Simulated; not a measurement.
# FeF6Rb2K, PBE: a self-consistent calculation at fixed positions

Program: an electronic-structure code (development build), plane waves with its own PAW datasets. The cell is a slab in vacuum. It was generated, and needn't be a real material.

## Input

Lengths are in Å, energies in eV and positions fractional. Keys for the starting density, mixing and convergence are left out.

```yaml
crystal:
  lattice:
    - [6.213412, 0.0, 0.0]
    - [3.355021, -5.277692, 0.0]
    - [0.0, 0.0, 16.791005]
  atoms:
    - { symbol: Fe, position: [0.20213, 0.215971, 0.190855] }
    - { symbol: F, position: [0.059982, 0.518982, 0.256141] }
    - { symbol: F, position: [0.337395, 0.360812, 0.119291] }
    - { symbol: F, position: [0.373028, 0.920408, 0.126028] }
    - { symbol: F, position: [0.0459, 0.068003, 0.248562] }
    - { symbol: F, position: [0.477294, 0.084481, 0.25711] }
    - { symbol: F, position: [0.905681, 0.359093, 0.125987] }
    - { symbol: Rb, position: [0.524559, 0.547712, 0.265778] }
    - { symbol: Rb, position: [0.863184, 0.870047, 0.110841] }
    - { symbol: K, position: [0.538966, 0.552399, 0.045225] }
kpoints:
  mp_grid: { grid: [4, 4, 1], shift: [0.5, 0.0, 0.0] }
magnetization:
  spin_polarized: true
scf:
  occupations: { method: fermi_dirac }
hamiltonian:
  pseudopotentials: { kind: paw }
  xc: pbe
basis:
  ecutwfc: 420
```

## Result

- Free energy: -17410.3483 eV per cell, -1741.0348 eV per atom (its zero depends on the PAW datasets)
- Energy extrapolated to zero smearing: -17410.3422 eV per cell
- Valence electrons: 85
- k-points at the start of the run: 8
- Spin: collinear
- Total spin moment of the cell: about 5.0 μB

Electrons near each atom are the smooth valence density's integral over a sphere (radii in Å: Fe 1.40, F 0.96, Rb 1.40, K 1.40). The spheres may overlap, only waves up to 11 Å⁻¹ are summed, and the values aren't ionic charges. The spin moments are the program's own, from other spheres that don't overlap.

| Atom | Electrons | Spin moment, μB |
|---|---|---|
| Fe 1 | 16.43 | 3.76 |
| F 2 | 6.68 | 0.14 |
| F 3 | 6.72 | 0.07 |
| F 4 | 6.74 | 0.08 |
| F 5 | 6.69 | 0.14 |
| F 6 | 6.71 | 0.17 |
| F 7 | 6.74 | 0.08 |
| Rb 8 | 7.44 | 0.00 |
| Rb 9 | 7.44 | 0.00 |
| K 10 | 7.92 | 0.01 |

Long-wave Fourier components of the smooth valence density, as its integral over the cell times exp(-iG·r), in electrons:

| h k l | d, Å | Re | Im |
|---|---|---|---|
| 0 0 1 | 16.791 | 34.1 | -67.2 |
| 0 0 2 | 8.396 | -31.1 | -40.5 |
| 0 0 3 | 5.597 | -21.4 | 6.60 |
| 1 1 0 | 5.464 | -12.3 | -12.3 |
| 0 1 0 | 5.278 | -3.02 | -16.7 |
| 1 0 0 | 5.244 | -1.57 | -17.4 |
| 1 1 1 | 5.195 | -12.1 | 8.43 |
| 1 1 -1 | 5.195 | 7.17 | -19.7 |
| 0 1 1 | 5.035 | -20.1 | -5.17 |
| 0 1 -1 | 5.035 | 13.6 | -3.30 |
| 1 0 1 | 5.005 | -20.2 | -6.64 |
| 1 0 -1 | 5.005 | 14.2 | -1.74 |
| 1 1 2 | 4.579 | 7.28 | 14.5 |
| 1 1 -2 | 4.579 | 21.2 | -5.01 |

This state isn't known to be the ground state.
